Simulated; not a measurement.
# Ru2Si2Zr, PBE: a self-consistent calculation at fixed positions

Program: an electronic-structure code (development build), plane waves with its own PAW datasets. The cell is disordered. It was generated, and needn't be a real material.

## Input

Lengths are in Å, energies in eV and positions fractional. Keys for the starting density, mixing and convergence are left out.

```yaml
crystal:
  lattice:
    - [3.750732, -0.519124, 0.426269]
    - [0.697648, 4.072081, 0.24723]
    - [-0.696413, -0.174356, 4.706934]
  atoms:
    - { symbol: Ru, position: [0.945116, 0.063392, 0.890186] }
    - { symbol: Ru, position: [0.511394, 0.429191, 0.138706] }
    - { symbol: Si, position: [0.922304, 0.860779, 0.336113] }
    - { symbol: Si, position: [0.959712, 0.353864, 0.47629] }
    - { symbol: Zr, position: [0.444245, 0.707543, 0.639857] }
kpoints:
  mp_grid: { grid: [5, 4, 4], shift: [0.5, 0.5, 0.0] }
magnetization:
  spin_polarized: false
scf:
  occupations: { method: fermi_dirac }
  lower_state_search: "off"
hamiltonian:
  pseudopotentials: { kind: paw }
  xc: pbe
basis:
  ecutwfc: 420
```

## Result

- Free energy: -17210.1286 eV per cell, -3442.0257 eV per atom (its zero depends on the PAW datasets)
- Energy extrapolated to zero smearing: -17210.0597 eV per cell
- Valence electrons: 52
- k-points at the start of the run: 40
- Spin: not polarised

Electrons near each atom are the smooth valence density's integral over a sphere (radii in Å: Ru 1.40, Si 1.40, Zr 1.40). The spheres may overlap, only waves up to 11 Å⁻¹ are summed, and the values aren't ionic charges.

| Atom | Electrons |
|---|---|
| Ru 1 | 15.47 |
| Ru 2 | 15.36 |
| Si 3 | 4.34 |
| Si 4 | 4.42 |
| Zr 5 | 10.61 |

Long-wave Fourier components of the smooth valence density, as its integral over the cell times exp(-iG·r), in electrons:

| h k l | d, Å | Re | Im |
|---|---|---|---|
| 0 0 1 | 4.759 | 8.99 | 2.66 |
| 0 1 0 | 4.136 | -1.88 | -2.17 |
| 1 0 0 | 3.806 | -4.32 | 3.51 |
| 0 1 -1 | 3.123 | 7.51 | -20.2 |
| 0 1 1 | 3.121 | -1.97 | 1.86 |
| 1 0 -1 | 3.014 | 2.31 | -4.21 |
| 1 0 1 | 2.932 | 3.26 | 11.6 |
| 1 1 0 | 2.856 | 20.9 | -1.69 |
| 1 -1 0 | 2.748 | 13.9 | 7.10 |
| 1 1 -1 | 2.473 | 3.52 | 2.72 |
| 1 1 1 | 2.426 | 14.4 | 5.18 |
| 1 -1 -1 | 2.401 | 18.5 | 0.67 |
| 0 0 2 | 2.380 | -0.47 | -3.63 |
| 1 -1 1 | 2.360 | -0.76 | -3.36 |

This state isn't known to be the ground state.
